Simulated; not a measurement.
# Rh4Ge4, PBE: a self-consistent calculation at fixed positions

Program: an electronic-structure code (development build), plane waves with its own PAW datasets. The cell is strained, with displaced atoms. It was generated, and needn't be a real material.

## Input

Lengths are in Å, energies in eV and positions fractional. Keys for the starting density, mixing and convergence are left out.

```yaml
crystal:
  lattice:
    - [6.52692, -0.030993, -0.081675]
    - [-0.027263, 5.867781, -0.025812]
    - [-0.040964, -0.014718, 3.241164]
  atoms:
    - { symbol: Rh, position: [0.208134, 0.013268, 0.266012] }
    - { symbol: Rh, position: [0.796918, 0.994216, 0.766763] }
    - { symbol: Rh, position: [0.707424, 0.492233, 0.723251] }
    - { symbol: Rh, position: [0.295, 0.514376, 0.247806] }
    - { symbol: Ge, position: [0.553326, 0.192599, 0.258994] }
    - { symbol: Ge, position: [0.427304, 0.808951, 0.738055] }
    - { symbol: Ge, position: [0.080697, 0.298378, 0.760324] }
    - { symbol: Ge, position: [0.944416, 0.686935, 0.258533] }
kpoints:
  mp_grid: { grid: [3, 3, 6], shift: [0.0, 0.5, 0.5] }
magnetization:
  spin_polarized: false
scf:
  occupations: { method: fermi_dirac }
  lower_state_search: "off"
hamiltonian:
  pseudopotentials: { kind: paw }
  xc: pbe
basis:
  ecutwfc: 420
```

## Result

- Free energy: -42795.4928 eV per cell, -5349.4366 eV per atom (its zero depends on the PAW datasets)
- Energy extrapolated to zero smearing: -42795.4362 eV per cell
- Valence electrons: 124
- k-points at the start of the run: 27
- Spin: not polarised

Electrons near each atom are the smooth valence density's integral over a sphere (radii in Å: Rh 1.40, Ge 1.40). The spheres may overlap, only waves up to 11 Å⁻¹ are summed, and the values aren't ionic charges.

| Atom | Electrons |
|---|---|
| Rh 1 | 16.55 |
| Rh 2 | 16.36 |
| Rh 3 | 16.37 |
| Rh 4 | 16.53 |
| Ge 5 | 13.18 |
| Ge 6 | 13.25 |
| Ge 7 | 13.27 |
| Ge 8 | 13.18 |

Long-wave Fourier components of the smooth valence density, as its integral over the cell times exp(-iG·r), in electrons:

| h k l | d, Å | Re | Im |
|---|---|---|---|
| 1 0 0 | 6.525 | -0.24 | -3.30 |
| 0 1 0 | 5.867 | 0.38 | -0.52 |
| 1 -1 0 | 4.384 | 0.50 | -1.11 |
| 1 1 0 | 4.342 | -0.39 | 0.06 |
| 2 0 0 | 3.263 | -11.9 | 0.56 |
| 0 0 1 | 3.240 | -2.93 | -0.20 |
| 0 2 0 | 2.934 | 13.0 | -3.08 |
| 1 0 -1 | 2.932 | 26.6 | -0.44 |
| 1 0 1 | 2.873 | -22.7 | 0.24 |
| 2 -1 0 | 2.863 | 27.3 | 0.56 |
| 0 1 -1 | 2.848 | 0.91 | -2.01 |
| 2 1 0 | 2.840 | -26.2 | 1.44 |
| 0 1 1 | 2.826 | 1.46 | 0.05 |
| 1 -2 0 | 2.685 | -4.49 | 3.60 |

This state isn't known to be the ground state.
